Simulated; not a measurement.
# In2Ho4, r2SCAN: a self-consistent calculation at fixed positions

Program: an electronic-structure code (development build), plane waves with its own PAW datasets. The cell is a slab in vacuum. It was generated, and needn't be a real material.

## Input

Lengths are in Å, energies in eV and positions fractional. Keys for the starting density, mixing and convergence are left out.

```yaml
crystal:
  lattice:
    - [6.864893, 0.0, 0.0]
    - [0.370087, -5.347844, 0.0]
    - [0.0, 0.0, 15.803943]
  atoms:
    - { symbol: In, position: [0.243159, 0.751742, 0.22897] }
    - { symbol: In, position: [0.753979, 0.759337, 0.04463] }
    - { symbol: Ho, position: [0.99897, 0.253906, 0.139285] }
    - { symbol: Ho, position: [0.506366, 0.260267, 0.133299] }
    - { symbol: Ho, position: [0.751785, 0.7606, 0.228647] }
    - { symbol: Ho, position: [0.245743, 0.742611, 0.049399] }
kpoints:
  mp_grid: { grid: [3, 4, 1], shift: [0.0, 0.0, 0.0] }
magnetization:
  spin_polarized: false
scf:
  occupations: { method: fermi_dirac, width: 0.1135 }
  lower_state_search: standard
hamiltonian:
  pseudopotentials: { kind: paw }
  xc: r2scan
basis:
  ecutwfc: 500
```

## Result

- Free energy: -56533.7512 eV per cell, -9422.2919 eV per atom (its zero depends on the PAW datasets)
- Energy extrapolated to zero smearing: -56532.8157 eV per cell
- Valence electrons: 110
- k-points at the start of the run: 7
- Spin: not polarised

Electrons near each atom are the smooth valence density's integral over a sphere (radii in Å: In 1.40, Ho 1.40). The spheres may overlap, only waves up to 11 Å⁻¹ are summed, and the values aren't ionic charges.

| Atom | Electrons |
|---|---|
| In 1 | 11.48 |
| In 2 | 11.47 |
| Ho 3 | 18.88 |
| Ho 4 | 18.87 |
| Ho 5 | 18.89 |
| Ho 6 | 18.91 |

Long-wave Fourier components of the smooth valence density, as its integral over the cell times exp(-iG·r), in electrons:

| h k l | d, Å | Re | Im |
|---|---|---|---|
| 0 0 1 | 15.804 | 63.1 | -73.8 |
| 0 0 2 | 7.902 | -9.84 | -64.3 |
| 1 0 0 | 6.848 | 1.54 | 0.89 |
| 1 0 1 | 6.284 | 5.40 | -6.36 |
| 1 0 -1 | 6.284 | -4.75 | -3.57 |
| 0 1 0 | 5.348 | -0.48 | 21.2 |
| 0 0 3 | 5.268 | -23.4 | -15.4 |
| 1 0 2 | 5.175 | -3.18 | -12.4 |
| 1 0 -2 | 5.175 | 0.52 | -11.5 |
| 0 1 1 | 5.066 | 8.57 | 7.59 |
| 0 1 -1 | 5.066 | -10.6 | 7.60 |
| 0 1 2 | 4.429 | -11.7 | 2.26 |
| 0 1 -2 | 4.429 | 9.45 | -0.32 |
| 1 1 0 | 4.364 | 1.47 | 3.53 |

This state isn't known to be the ground state.
